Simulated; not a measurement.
# SnWO6Nd2, PBE: a self-consistent calculation at fixed positions

Program: an electronic-structure code (development build), plane waves with its own PAW datasets. The cell is a known structure type with other elements put in, then strained and with its atoms displaced. It was generated, and needn't be a real material.

## Input

Lengths are in Å, energies in eV and positions fractional. Keys for the starting density, mixing and convergence are left out.

```yaml
crystal:
  lattice:
    - [0.023778, 3.957323, 3.983199]
    - [4.096154, -0.010332, 4.017308]
    - [4.122023, 4.017301, -0.0362]
  atoms:
    - { symbol: Sn, position: [0.510324, 0.498331, 0.504285] }
    - { symbol: W, position: [0.996358, 0.014249, 0.001941] }
    - { symbol: O, position: [0.744067, 0.265538, 0.269205] }
    - { symbol: O, position: [0.275548, 0.728242, 0.279627] }
    - { symbol: O, position: [0.26443, 0.728573, 0.715581] }
    - { symbol: O, position: [0.725018, 0.274963, 0.710467] }
    - { symbol: O, position: [0.269994, 0.281376, 0.730719] }
    - { symbol: O, position: [0.720964, 0.728124, 0.277817] }
    - { symbol: Nd, position: [0.268715, 0.244642, 0.237787] }
    - { symbol: Nd, position: [0.748522, 0.756463, 0.749077] }
kpoints:
  mp_grid: { grid: [4, 4, 4], shift: [0.0, 0.0, 0.5] }
magnetization:
  spin_polarized: false
scf:
  occupations: { method: fermi_dirac }
  lower_state_search: "off"
hamiltonian:
  pseudopotentials: { kind: paw }
  xc: pbe
basis:
  ecutwfc: 420
```

## Result

- Free energy: -34471.0610 eV per cell, -3447.1061 eV per atom (its zero depends on the PAW datasets)
- Energy extrapolated to zero smearing: -34470.4810 eV per cell
- Valence electrons: 92
- k-points at the start of the run: 32
- Spin: not polarised

Electrons near each atom are the smooth valence density's integral over a sphere (radii in Å: Sn 1.40, W 1.40, O 0.95, Nd 1.40). The spheres may overlap, only waves up to 11 Å⁻¹ are summed, and the values aren't ionic charges.

| Atom | Electrons |
|---|---|
| Sn 1 | 15.36 |
| W 2 | 12.26 |
| O 3 | 5.76 |
| O 4 | 5.78 |
| O 5 | 5.79 |
| O 6 | 5.93 |
| O 7 | 5.80 |
| O 8 | 5.83 |
| Nd 9 | 11.44 |
| Nd 10 | 11.44 |

Long-wave Fourier components of the smooth valence density, as its integral over the cell times exp(-iG·r), in electrons:

| h k l | d, Å | Re | Im |
|---|---|---|---|
| 0 0 1 | 4.707 | -5.36 | 0.08 |
| 0 1 0 | 4.667 | -4.26 | -0.96 |
| 1 1 1 | 4.650 | -7.19 | -0.01 |
| 1 0 0 | 4.614 | -5.62 | 0.94 |
| 0 1 1 | 4.097 | 12.6 | -2.88 |
| 1 1 0 | 4.018 | 12.6 | -0.34 |
| 1 0 1 | 3.992 | 12.7 | -0.61 |
| 1 1 2 | 2.877 | 20.0 | -2.79 |
| 1 0 -1 | 2.869 | 18.9 | -1.37 |
| 1 2 1 | 2.868 | 19.3 | -1.89 |
| 0 1 -1 | 2.857 | 19.3 | -0.70 |
| 1 -1 0 | 2.842 | 18.5 | 0.38 |
| 2 1 1 | 2.807 | 18.7 | -2.40 |
| 0 1 2 | 2.473 | -2.08 | -0.11 |

This state isn't known to be the ground state.
